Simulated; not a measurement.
# F6KTl2Mo, a composed functional: a self-consistent calculation at fixed positions

Program: an electronic-structure code (development build), plane waves with its own PAW datasets. The cell matches entry 1527541 of the Crystallography Open Database, at 0.971 times its volume per atom.

## Input

Lengths are in Å, energies in eV and positions fractional. Keys for the starting density, mixing and convergence are left out.

```yaml
crystal:
  lattice:
    - [0.0, 4.44505261, 4.44505261]
    - [4.44505261, 0.0, 4.44505261]
    - [4.44505261, 4.44505261, 0.0]
  atoms:
    - { symbol: F, position: [0.773, 0.227, 0.227] }
    - { symbol: F, position: [0.227, 0.773, 0.227] }
    - { symbol: F, position: [0.227, 0.773, 0.773] }
    - { symbol: F, position: [0.773, 0.227, 0.773] }
    - { symbol: F, position: [0.227, 0.227, 0.773] }
    - { symbol: F, position: [0.773, 0.773, 0.227] }
    - { symbol: K, position: [0.5, 0.5, 0.5] }
    - { symbol: Tl, position: [0.25, 0.25, 0.25] }
    - { symbol: Tl, position: [0.75, 0.75, 0.75] }
    - { symbol: Mo, position: [0.0, 0.0, 0.0] }
kpoints:
  mp_grid: { grid: [4, 4, 4], shift: [0.0, 0.0, 0.0] }
magnetization:
  spin_polarized: false
scf:
  occupations: { method: fermi_dirac }
  lower_state_search: "off"
hamiltonian:
  pseudopotentials: { kind: paw }
  xc: { exchange: r2scan, correlation: pbesol }
basis:
  ecutwfc: 500
```

## Result

- Free energy: -34339.3211 eV per cell, -3433.9321 eV per atom (its zero depends on the PAW datasets)
- Energy extrapolated to zero smearing: -34339.1143 eV per cell
- Valence electrons: 91
- k-points at the start of the run: 8
- Spin: not polarised

Electrons near each atom are the smooth valence density's integral over a sphere (radii in Å: F 0.96, K 1.40, Tl 1.40, Mo 1.40). The spheres may overlap, only waves up to 11 Å⁻¹ are summed, and the values aren't ionic charges.

| Atom | Electrons |
|---|---|
| F 1 | 6.76 |
| F 2 | 6.76 |
| F 3 | 6.76 |
| F 4 | 6.76 |
| F 5 | 6.76 |
| F 6 | 6.76 |
| K 7 | 7.99 |
| Tl 8 | 11.08 |
| Tl 9 | 11.08 |
| Mo 10 | 12.95 |

Long-wave Fourier components of the smooth valence density, as its integral over the cell times exp(-iG·r), in electrons:

| h k l | d, Å | Re | Im |
|---|---|---|---|
| 0 0 1 | 5.133 | 9.48 | 0.00 |
| 0 1 0 | 5.133 | 9.48 | 0.00 |
| 1 0 0 | 5.133 | 9.48 | 0.00 |
| 1 1 1 | 5.133 | 9.48 | 0.00 |
| 0 1 1 | 4.445 | 11.4 | 0.00 |
| 1 0 1 | 4.445 | 11.4 | 0.00 |
| 1 1 0 | 4.445 | 11.4 | 0.00 |
| 0 1 -1 | 3.143 | 17.4 | 0.00 |
| 1 0 -1 | 3.143 | 17.4 | 0.00 |
| 1 1 2 | 3.143 | 17.4 | 0.00 |
| 1 2 1 | 3.143 | 17.4 | 0.00 |
| 1 -1 0 | 3.143 | 17.4 | 0.00 |
| 2 1 1 | 3.143 | 17.4 | 0.00 |
| 0 1 2 | 2.680 | 0.87 | 0.00 |

This state isn't known to be the ground state.
